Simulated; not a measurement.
# N2Cu4, BLYP: a self-consistent calculation at fixed positions

Program: an electronic-structure code (development build), plane waves with its own PAW datasets. The cell is a known structure type with other elements put in, then strained and with its atoms displaced. It was generated, and needn't be a real material.

## Input

Lengths are in Å, energies in eV and positions fractional. Keys for the starting density, mixing and convergence are left out.

```yaml
crystal:
  lattice:
    - [2.671797, 0.018097, -0.004116]
    - [0.031341, 4.765397, 0.02456]
    - [-0.006576, 0.02266, 4.421108]
  atoms:
    - { symbol: "N", position: [0.002252, 0.988823, 0.006724] }
    - { symbol: "N", position: [0.507801, 0.493779, 0.484001] }
    - { symbol: Cu, position: [0.99274, 0.35617, 0.248795] }
    - { symbol: Cu, position: [0.481677, 0.166939, 0.744691] }
    - { symbol: Cu, position: [0.995146, 0.642551, 0.754638] }
    - { symbol: Cu, position: [0.475847, 0.839314, 0.267482] }
kpoints:
  mp_grid: { grid: [7, 4, 4], shift: [0.0, 0.5, 0.5] }
magnetization:
  spin_polarized: false
scf:
  occupations: { method: fermi_dirac, width: 0.1246 }
  lower_state_search: "off"
hamiltonian:
  pseudopotentials: { kind: paw }
  xc: blyp
basis:
  ecutwfc: 420
```

## Result

- Free energy: -27302.2297 eV per cell, -4550.3716 eV per atom (its zero depends on the PAW datasets)
- Energy extrapolated to zero smearing: -27302.1413 eV per cell
- Valence electrons: 86
- k-points at the start of the run: 56
- Spin: not polarised

Electrons near each atom are the smooth valence density's integral over a sphere (radii in Å: N 1.02, Cu 1.40). The spheres may overlap, only waves up to 11 Å⁻¹ are summed, and the values aren't ionic charges.

| Atom | Electrons |
|---|---|
| N 1 | 5.03 |
| N 2 | 5.24 |
| Cu 3 | 19.65 |
| Cu 4 | 19.32 |
| Cu 5 | 19.32 |
| Cu 6 | 19.53 |

Long-wave Fourier components of the smooth valence density, as its integral over the cell times exp(-iG·r), in electrons:

| h k l | d, Å | Re | Im |
|---|---|---|---|
| 0 1 0 | 4.765 | -3.59 | -0.29 |
| 0 0 1 | 4.421 | -1.73 | -0.49 |
| 0 1 1 | 3.258 | 7.82 | -0.66 |
| 0 1 -1 | 3.224 | 3.49 | 0.04 |
| 1 0 0 | 2.672 | 0.24 | -2.51 |
| 0 2 0 | 2.382 | -12.5 | 1.01 |
| 1 1 0 | 2.344 | -23.0 | -1.98 |
| 1 -1 0 | 2.317 | -23.9 | -3.07 |
| 1 0 -1 | 2.290 | 7.65 | 0.08 |
| 1 0 1 | 2.283 | 7.15 | 0.14 |
| 0 0 2 | 2.211 | -43.9 | 2.69 |
| 0 2 1 | 2.106 | 44.6 | -1.95 |
| 0 2 -1 | 2.088 | -43.0 | 0.07 |
| 1 1 1 | 2.073 | -38.0 | -2.23 |

This state isn't known to be the ground state.
